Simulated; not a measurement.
# Ga4H8Sr2, PBE: a self-consistent calculation at fixed positions

Program: an electronic-structure code (development build), plane waves with its own PAW datasets. The cell is a known structure type with other elements put in, then strained and with its atoms displaced. It was generated, and needn't be a real material.

## Input

Lengths are in Å, energies in eV and positions fractional. Keys for the starting density, mixing and convergence are left out.

```yaml
crystal:
  lattice:
    - [2.5545, 4.52709, -0.098069]
    - [2.699004, -4.6109, 0.086761]
    - [0.019519, 0.185037, -8.890505]
  atoms:
    - { symbol: Ga, position: [0.216941, 0.709264, 0.012634] }
    - { symbol: Ga, position: [0.784237, 0.256643, 0.014482] }
    - { symbol: Ga, position: [0.757512, 0.247926, 0.506972] }
    - { symbol: Ga, position: [0.211927, 0.735666, 0.526153] }
    - { symbol: H, position: [0.514826, 0.988197, 0.67265] }
    - { symbol: H, position: [0.033595, 0.520369, 0.831198] }
    - { symbol: H, position: [0.496453, 0.009057, 0.325649] }
    - { symbol: H, position: [0.010833, 0.498472, 0.166802] }
    - { symbol: H, position: [0.697149, 0.800098, 0.005375] }
    - { symbol: H, position: [0.343734, 0.187942, 0.984191] }
    - { symbol: H, position: [0.826816, 0.665091, 0.505237] }
    - { symbol: H, position: [0.154391, 0.337453, 0.508614] }
    - { symbol: Sr, position: [0.528593, 0.532404, 0.752236] }
    - { symbol: Sr, position: [0.491552, 0.502978, 0.261861] }
kpoints:
  mp_grid: { grid: [4, 4, 2], shift: [0.5, 0.0, 0.5] }
magnetization:
  spin_polarized: false
scf:
  occupations: { method: fermi_dirac }
  lower_state_search: "off"
hamiltonian:
  pseudopotentials: { kind: paw }
  xc: pbe
basis:
  ecutwfc: 420
```

## Result

- Free energy: -22342.8309 eV per cell, -1595.9165 eV per atom (its zero depends on the PAW datasets)
- Energy extrapolated to zero smearing: -22342.7709 eV per cell
- Valence electrons: 80
- k-points at the start of the run: 16
- Spin: not polarised

Electrons near each atom are the smooth valence density's integral over a sphere (radii in Å: Ga 1.40, H 0.66, Sr 1.40). The spheres may overlap, only waves up to 11 Å⁻¹ are summed, and the values aren't ionic charges.

| Atom | Electrons |
|---|---|
| Ga 1 | 12.05 |
| Ga 2 | 11.95 |
| Ga 3 | 11.99 |
| Ga 4 | 12.01 |
| H 5 | 0.60 |
| H 6 | 0.59 |
| H 7 | 0.56 |
| H 8 | 0.65 |
| H 9 | 0.57 |
| H 10 | 0.56 |
| H 11 | 0.61 |
| H 12 | 0.61 |
| Sr 13 | 8.04 |
| Sr 14 | 8.02 |

Long-wave Fourier components of the smooth valence density, as its integral over the cell times exp(-iG·r), in electrons:

| h k l | d, Å | Re | Im |
|---|---|---|---|
| 0 0 1 | 8.885 | -0.38 | 0.65 |
| 0 1 0 | 4.616 | -17.8 | 1.31 |
| 1 -1 0 | 4.564 | -31.1 | 2.15 |
| 1 0 0 | 4.490 | -5.63 | 1.08 |
| 0 0 2 | 4.442 | 30.6 | -6.93 |
| 1 -1 1 | 4.130 | 0.58 | 2.72 |
| 0 1 -1 | 4.123 | 0.58 | -0.22 |
| 0 1 1 | 4.069 | -4.62 | 0.05 |
| 1 0 1 | 4.048 | 1.78 | -0.34 |
| 1 -1 -1 | 3.994 | -0.60 | 3.21 |
| 1 0 -1 | 3.968 | 1.75 | -0.66 |
| 1 -1 2 | 3.251 | -42.8 | 8.49 |
| 0 1 -2 | 3.227 | 3.99 | -1.85 |
| 1 0 2 | 3.198 | 14.9 | -2.19 |

This state isn't known to be the ground state.
